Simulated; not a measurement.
# TbTe, a composed functional: a self-consistent calculation at fixed positions

Program: an electronic-structure code (development build), plane waves with its own PAW datasets. The cell is a known structure type with other elements put in, at an estimated volume. It was generated, and needn't be a real material.

## Input

Lengths are in Å, energies in eV and positions fractional. Keys for the starting density, mixing and convergence are left out.

```yaml
crystal:
  lattice:
    - [3.761465, 0.0, 0.0]
    - [0.0, 3.761465, 0.0]
    - [0.0, 0.0, 3.761465]
  atoms:
    - { symbol: Tb, position: [0.5, 0.5, 0.5] }
    - { symbol: Te, position: [0.0, 0.0, 0.0] }
kpoints:
  mp_grid: { grid: [3, 3, 3], shift: [0, 0, 0] }
magnetization:
  spin_polarized: false
scf:
  occupations: { method: fermi_dirac, width: 0.0862 }
hamiltonian:
  pseudopotentials: { kind: paw }
  xc: { exchange: pbesol, correlation: pbesol, exx: { coeff: 0.323 } }
basis:
  ecutwfc: 420
```

## Result

The hybrid ran on the mesh above. Its free energy and density were then corrected to a 5×5×5 mesh, by adding the change that a PBEsol run showed between the two meshes.

- Free energy: -16805.7392 eV per cell, -8402.8696 eV per atom (its zero depends on the PAW datasets)
- Valence electrons: 35
- Spin: not polarised

Electrons near each atom are the smooth valence density's integral over a sphere (radii in Å: Tb 1.40, Te 1.40). The spheres may overlap, only waves up to 11 Å⁻¹ are summed, and the values aren't ionic charges.

| Atom | Electrons |
|---|---|
| Tb 1 | 16.66 |
| Te 2 | 14.26 |

Long-wave Fourier components of the smooth valence density, as its integral over the cell times exp(-iG·r), in electrons:

| h k l | d, Å | Re | Im |
|---|---|---|---|
| 0 0 1 | 3.761 | -2.13 | 0.00 |
| 0 1 0 | 3.761 | -2.13 | 0.00 |
| 1 0 0 | 3.761 | -2.13 | 0.00 |
| 0 1 1 | 2.660 | 18.7 | 0.00 |
| 0 1 -1 | 2.660 | 18.7 | 0.00 |
| 1 0 1 | 2.660 | 18.7 | 0.00 |
| 1 0 -1 | 2.660 | 18.7 | 0.00 |
| 1 1 0 | 2.660 | 18.7 | 0.00 |
| 1 -1 0 | 2.660 | 18.7 | 0.00 |
| 1 1 1 | 2.172 | -1.79 | 0.00 |
| 1 1 -1 | 2.172 | -1.79 | 0.00 |
| 1 -1 1 | 2.172 | -1.79 | 0.00 |
| 1 -1 -1 | 2.172 | -1.85 | 0.00 |
| 0 0 2 | 1.881 | 12.4 | 0.00 |

A later search on this cell and these settings reached a lower state, so the state above isn't the ground state.
